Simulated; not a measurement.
# AuZn, a composed functional: a self-consistent calculation at fixed positions

Program: an electronic-structure code (development build), plane waves with its own PAW datasets. The cell matches entry 1510322 of the Crystallography Open Database, at 1.085 times its volume per atom.

## Input

Lengths are in Å, energies in eV and positions fractional. Keys for the starting density, mixing and convergence are left out.

```yaml
crystal:
  lattice:
    - [3.233431, 0.0, 0.0]
    - [0.0, 3.233431, 0.0]
    - [0.0, 0.0, 3.233431]
  atoms:
    - { symbol: Au, position: [0.0, 0.0, 0.0] }
    - { symbol: Zn, position: [0.5, 0.5, 0.5] }
kpoints:
  mp_grid: { grid: [4, 4, 4], shift: [0, 0, 0] }
magnetization:
  spin_polarized: false
scf:
  occupations: { method: fermi_dirac, width: 0.0296 }
hamiltonian:
  pseudopotentials: { kind: paw }
  xc: { preset: r2scan0, exx: 0.199 }
basis:
  ecutwfc: 500
```

## Result

The hybrid ran on the mesh above. Its free energy and density were then corrected to a 6×6×6 mesh, by adding the change that an r2SCAN run showed between the two meshes.

- Free energy: -16486.0346 eV per cell, -8243.0173 eV per atom (its zero depends on the PAW datasets)
- Valence electrons: 31
- k-points at the start of the run: 10
- Spin: not polarised

Electrons near each atom are the smooth valence density's integral over a sphere (radii in Å: Au 1.40, Zn 1.40). The spheres may overlap, only waves up to 11 Å⁻¹ are summed, and the values aren't ionic charges.

| Atom | Electrons |
|---|---|
| Au 1 | 17.87 |
| Zn 2 | 11.14 |

Long-wave Fourier components of the smooth valence density, as its integral over the cell times exp(-iG·r), in electrons:

| h k l | d, Å | Re | Im |
|---|---|---|---|
| 0 0 1 | 3.233 | 3.73 | 0.00 |
| 0 1 0 | 3.233 | 3.73 | 0.00 |
| 1 0 0 | 3.233 | 3.73 | 0.00 |
| 0 1 1 | 2.286 | 15.8 | 0.00 |
| 0 1 -1 | 2.286 | 15.8 | 0.00 |
| 1 0 1 | 2.286 | 15.8 | 0.00 |
| 1 0 -1 | 2.286 | 15.8 | 0.00 |
| 1 1 0 | 2.286 | 15.8 | 0.00 |
| 1 -1 0 | 2.286 | 15.8 | 0.00 |
| 1 1 1 | 1.867 | 0.16 | 0.00 |
| 1 1 -1 | 1.867 | 0.16 | 0.00 |
| 1 -1 1 | 1.867 | 0.16 | 0.00 |
| 1 -1 -1 | 1.867 | 0.16 | 0.00 |
| 0 0 2 | 1.617 | 9.95 | 0.00 |

This state isn't known to be the ground state.
